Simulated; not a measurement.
# VN2Na, r2SCANh: a self-consistent calculation at fixed positions

Program: an electronic-structure code (development build), plane waves with its own PAW datasets. The cell is a known structure type with other elements put in, at an estimated volume. It was generated, and needn't be a real material.

## Input

Lengths are in Å, energies in eV and positions fractional. Keys for the starting density, mixing and convergence are left out.

```yaml
crystal:
  lattice:
    - [1.45485, 2.519873, 0.0]
    - [-1.45485, 2.519873, 0.0]
    - [0.0, -1.679912, 6.093038]
  atoms:
    - { symbol: V, position: [0.0, 0.0, 0.0] }
    - { symbol: "N", position: [0.61, 0.61, 0.83] }
    - { symbol: Na, position: [0.83, 0.83, 0.49] }
    - { symbol: "N", position: [0.4, 0.4, 0.2] }
kpoints:
  mp_grid: { grid: [5, 5, 2], shift: [0, 0, 0] }
magnetization:
  spin_polarized: false
scf:
  occupations: { method: methfessel_paxton, width: 0.0323 }
hamiltonian:
  pseudopotentials: { kind: paw }
  xc: r2scanh
basis:
  ecutwfc: 500
```

## Result

The hybrid ran on the mesh above. Its free energy and density were then corrected to a 7×7×3 mesh, by adding the change that an r2SCAN run showed between the two meshes.

- Free energy: -5176.4334 eV per cell, -1294.1083 eV per atom (its zero depends on the PAW datasets)
- Valence electrons: 32
- k-points at the start of the run: 18
- Spin: not polarised

Electrons near each atom are the smooth valence density's integral over a sphere (radii in Å: V 1.40, N 1.02, Na 1.40). The spheres may overlap, only waves up to 11 Å⁻¹ are summed, and the values aren't ionic charges.

| Atom | Electrons |
|---|---|
| V 1 | 13.02 |
| N 2 | 4.93 |
| Na 3 | 8.41 |
| N 4 | 4.83 |

Long-wave Fourier components of the smooth valence density, as its integral over the cell times exp(-iG·r), in electrons:

| h k l | d, Å | Re | Im |
|---|---|---|---|
| 0 0 1 | 6.093 | 6.89 | -0.90 |
| 0 0 2 | 3.046 | 10.0 | 1.80 |
| 0 1 0 | 2.496 | 5.41 | 5.54 |
| 1 1 -1 | 2.496 | 5.41 | -5.54 |
| 1 0 0 | 2.496 | 5.41 | 5.54 |
| 0 1 -1 | 2.429 | 5.03 | -5.03 |
| 1 1 0 | 2.429 | 5.03 | 5.03 |
| 1 0 -1 | 2.429 | 5.03 | -5.03 |
| 0 1 1 | 2.207 | -0.39 | -4.66 |
| 1 0 1 | 2.207 | -0.39 | -4.66 |
| 1 1 -2 | 2.207 | -0.39 | 4.66 |
| 0 1 -2 | 2.075 | 13.3 | 5.17 |
| 1 0 -2 | 2.075 | 13.3 | 5.17 |
| 1 1 1 | 2.075 | 13.3 | -5.17 |

This state isn't known to be the ground state.
